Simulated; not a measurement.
# NiCl2, r2SCANh: a self-consistent calculation at fixed positions

Program: an electronic-structure code (development build), plane waves with its own PAW datasets. The cell is a known structure type with other elements put in, then strained and with its atoms displaced. It was generated, and needn't be a real material.

## Input

Lengths are in Å, energies in eV and positions fractional. Keys for the starting density, mixing and convergence are left out.

```yaml
crystal:
  lattice:
    - [1.770562, 3.083352, -0.001528]
    - [-1.793564, 3.096633, -0.003595]
    - [0.011068, -2.064858, 5.850859]
  atoms:
    - { symbol: Ni, position: [0.001758, 0.971532, 0.99759], spin: 2.0 }
    - { symbol: Cl, position: [0.249151, 0.257439, 0.773068], spin: 0.0 }
    - { symbol: Cl, position: [0.752731, 0.769546, 0.239502], spin: 0.0 }
kpoints:
  mp_grid: { grid: [4, 4, 2], shift: [0, 0, 0] }
magnetization:
  spin_polarized: true
scf:
  occupations: { method: methfessel_paxton, width: 0.0936 }
hamiltonian:
  pseudopotentials: { kind: paw }
  xc: r2scanh
basis:
  ecutwfc: 500
```

## Result

The hybrid ran on the mesh above. Its free energy and density were then corrected to a 6×6×3 mesh, by adding the change that an r2SCAN run showed between the two meshes.

- Free energy: -8014.6120 eV per cell, -2671.5373 eV per atom (its zero depends on the PAW datasets)
- Valence electrons: 32
- k-points at the start of the run: 20
- Spin: collinear
- Total spin moment of the cell: about 2.0 μB

Electrons near each atom are the smooth valence density's integral over a sphere (radii in Å: Ni 1.38, Cl 1.28). The spheres may overlap, only waves up to 11 Å⁻¹ are summed, and the values aren't ionic charges. The spin moments are the program's own, from other spheres that don't overlap.

| Atom | Electrons | Spin moment, μB |
|---|---|---|
| Ni 1 | 17.07 | 1.68 |
| Cl 2 | 6.26 | 0.13 |
| Cl 3 | 6.24 | 0.14 |

Long-wave Fourier components of the smooth valence density, as its integral over the cell times exp(-iG·r), in electrons:

| h k l | d, Å | Re | Im |
|---|---|---|---|
| 0 0 1 | 5.849 | 17.5 | 0.18 |
| 0 1 0 | 3.049 | 13.6 | 2.39 |
| 1 1 -1 | 3.044 | 12.2 | 2.11 |
| 1 0 0 | 3.031 | 13.5 | -0.15 |
| 0 0 2 | 2.925 | 6.77 | 0.92 |
| 0 1 -1 | 2.922 | 6.42 | 2.49 |
| 1 1 0 | 2.913 | 6.36 | 2.85 |
| 1 0 -1 | 2.904 | 6.59 | -0.57 |
| 1 1 -2 | 2.528 | 17.2 | 1.63 |
| 0 1 1 | 2.528 | 17.2 | 1.75 |
| 1 0 1 | 2.520 | 17.4 | -0.18 |
| 0 1 -2 | 2.324 | 10.4 | 1.76 |
| 1 1 1 | 2.317 | 11.1 | 2.19 |
| 1 0 -2 | 2.314 | 10.6 | -0.56 |

This state isn't known to be the ground state.
